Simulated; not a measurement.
# N8, PBE: a self-consistent calculation at fixed positions

Program: an electronic-structure code (development build), plane waves with its own PAW datasets. The cell is strained, with displaced atoms. It was generated, and needn't be a real material.

## Input

Lengths are in Å, energies in eV and positions fractional. Keys for the starting density, mixing and convergence are left out.

```yaml
crystal:
  lattice:
    - [5.63238482, 0.00124404, 0.13197806]
    - [0.00124404, 5.87859765, 0.08796842]
    - [0.13197806, 0.08796842, 5.51556998]
  atoms:
    - { symbol: "N", position: [0.05063581, 0.05349829, 0.05390386] }
    - { symbol: "N", position: [0.45055496, 0.94468666, 0.5544261] }
    - { symbol: "N", position: [0.55103546, 0.44929611, 0.94855575] }
    - { symbol: "N", position: [0.94780847, 0.55114405, 0.44667257] }
    - { symbol: "N", position: [0.9474091, 0.94745409, 0.94536568] }
    - { symbol: "N", position: [0.55847732, 0.05506112, 0.44604456] }
    - { symbol: "N", position: [0.44578398, 0.55149408, 0.05430444] }
    - { symbol: "N", position: [0.04927482, 0.44221235, 0.55118914] }
kpoints:
  mp_grid: { grid: [3, 3, 3], shift: [0.0, 0.5, 0.0] }
magnetization:
  spin_polarized: false
scf:
  occupations: { method: fermi_dirac }
  lower_state_search: "off"
hamiltonian:
  pseudopotentials: { kind: paw }
  xc: pbe
basis:
  ecutwfc: 420
```

## Result

- Free energy: -3070.9008 eV per cell, -383.8626 eV per atom (its zero depends on the PAW datasets)
- Energy extrapolated to zero smearing: -3070.9008 eV per cell
- Valence electrons: 40
- k-points at the start of the run: 14
- Spin: not polarised

Electrons near each atom are the smooth valence density's integral over a sphere (radii in Å: N 1.02). The spheres may overlap, only waves up to 11 Å⁻¹ are summed, and the values aren't ionic charges.

| Atom | Electrons |
|---|---|
| N 1 | 5.65 |
| N 2 | 5.75 |
| N 3 | 5.85 |
| N 4 | 5.78 |
| N 5 | 5.65 |
| N 6 | 5.75 |
| N 7 | 5.85 |
| N 8 | 5.78 |

Long-wave Fourier components of the smooth valence density, as its integral over the cell times exp(-iG·r), in electrons:

| h k l | d, Å | Re | Im |
|---|---|---|---|
| 0 1 0 | 5.876 | -0.06 | -0.17 |
| 1 0 0 | 5.628 | 0.08 | 0.28 |
| 0 0 1 | 5.509 | -0.01 | -0.10 |
| 0 1 1 | 4.082 | -0.11 | 0.29 |
| 1 -1 0 | 4.066 | 0.04 | 0.45 |
| 1 1 0 | 4.063 | 0.17 | 0.01 |
| 1 0 1 | 4.033 | -0.11 | -0.29 |
| 0 1 -1 | 3.958 | 0.06 | -0.02 |
| 1 0 -1 | 3.847 | -0.11 | -0.26 |
| 1 1 1 | 3.360 | 23.8 | 0.06 |
| 1 -1 1 | 3.292 | 23.4 | -0.12 |
| 1 -1 -1 | 3.252 | 23.2 | -0.18 |
| 1 1 -1 | 3.187 | 22.7 | 0.17 |
| 0 2 0 | 2.938 | 19.7 | 0.16 |

This state isn't known to be the ground state.
